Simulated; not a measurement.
# Ce4N2Cl6, a composed functional: a self-consistent calculation at fixed positions

Program: an electronic-structure code (development build), plane waves with its own PAW datasets. The cell is strained, with displaced atoms. It was generated, and needn't be a real material.

## Input

Lengths are in Å, energies in eV and positions fractional. Keys for the starting density, mixing and convergence are left out.

```yaml
crystal:
  lattice:
    - [0.016048, -0.236291, 6.238882]
    - [6.959436, -3.54494, 3.26981]
    - [6.984485, 3.62607, -3.234255]
  atoms:
    - { symbol: Ce, position: [0.188015, 0.903002, 0.28334] }
    - { symbol: Ce, position: [0.825054, 0.093714, 0.710595] }
    - { symbol: Ce, position: [0.285166, 0.293097, 0.883458] }
    - { symbol: Ce, position: [0.685407, 0.710927, 0.101482] }
    - { symbol: "N", position: [0.210749, 0.04133, 0.980565] }
    - { symbol: "N", position: [0.751447, 0.014688, 0.000996] }
    - { symbol: Cl, position: [0.724745, 0.513315, 0.460754] }
    - { symbol: Cl, position: [0.256629, 0.499099, 0.492584] }
    - { symbol: Cl, position: [0.296762, 0.000976, 0.581966] }
    - { symbol: Cl, position: [0.706922, 0.014509, 0.374237] }
    - { symbol: Cl, position: [0.159616, 0.629488, 0.986877] }
    - { symbol: Cl, position: [0.777907, 0.42418, 0.01902] }
kpoints:
  mp_grid: { grid: [4, 3, 3], shift: [0.0, 0.0, 0.0] }
magnetization:
  spin_polarized: false
scf:
  occupations: { method: fermi_dirac }
  lower_state_search: standard
hamiltonian:
  pseudopotentials: { kind: paw }
  xc: { exchange: r2scan, correlation: pbe }
basis:
  ecutwfc: 500
```

## Result

- Free energy: -33653.6922 eV per cell, -2804.4743 eV per atom (its zero depends on the PAW datasets)
- Energy extrapolated to zero smearing: -33653.1763 eV per cell
- Valence electrons: 100
- k-points at the start of the run: 19
- Spin: not polarised

Electrons near each atom are the smooth valence density's integral over a sphere (radii in Å: Ce 1.40, N 1.02, Cl 1.28). The spheres may overlap, only waves up to 11 Å⁻¹ are summed, and the values aren't ionic charges.

| Atom | Electrons |
|---|---|
| Ce 1 | 9.28 |
| Ce 2 | 9.26 |
| Ce 3 | 9.31 |
| Ce 4 | 9.24 |
| N 5 | 4.86 |
| N 6 | 4.81 |
| Cl 7 | 6.35 |
| Cl 8 | 6.33 |
| Cl 9 | 6.25 |
| Cl 10 | 6.25 |
| Cl 11 | 6.26 |
| Cl 12 | 6.28 |

Long-wave Fourier components of the smooth valence density, as its integral over the cell times exp(-iG·r), in electrons:

| h k l | d, Å | Re | Im |
|---|---|---|---|
| 0 1 1 | 6.971 | 16.2 | 1.75 |
| 0 0 1 | 6.228 | 10.4 | -2.17 |
| 0 1 0 | 6.169 | 10.6 | 0.02 |
| 1 1 0 | 5.697 | 1.79 | -1.37 |
| 1 0 -1 | 5.672 | -1.43 | -0.11 |
| 1 1 -1 | 4.814 | -0.03 | 0.59 |
| 1 0 0 | 4.462 | 2.52 | 0.21 |
| 1 0 -2 | 3.968 | -12.8 | -1.38 |
| 1 2 0 | 3.954 | 12.9 | 1.78 |
| 0 1 2 | 3.880 | -7.15 | -0.09 |
| 0 2 1 | 3.837 | -7.78 | -4.53 |
| 1 1 1 | 3.779 | -12.7 | -1.15 |
| 1 -1 -1 | 3.738 | 12.5 | -2.53 |
| 1 2 1 | 3.735 | 1.19 | 1.56 |

This state isn't known to be the ground state.
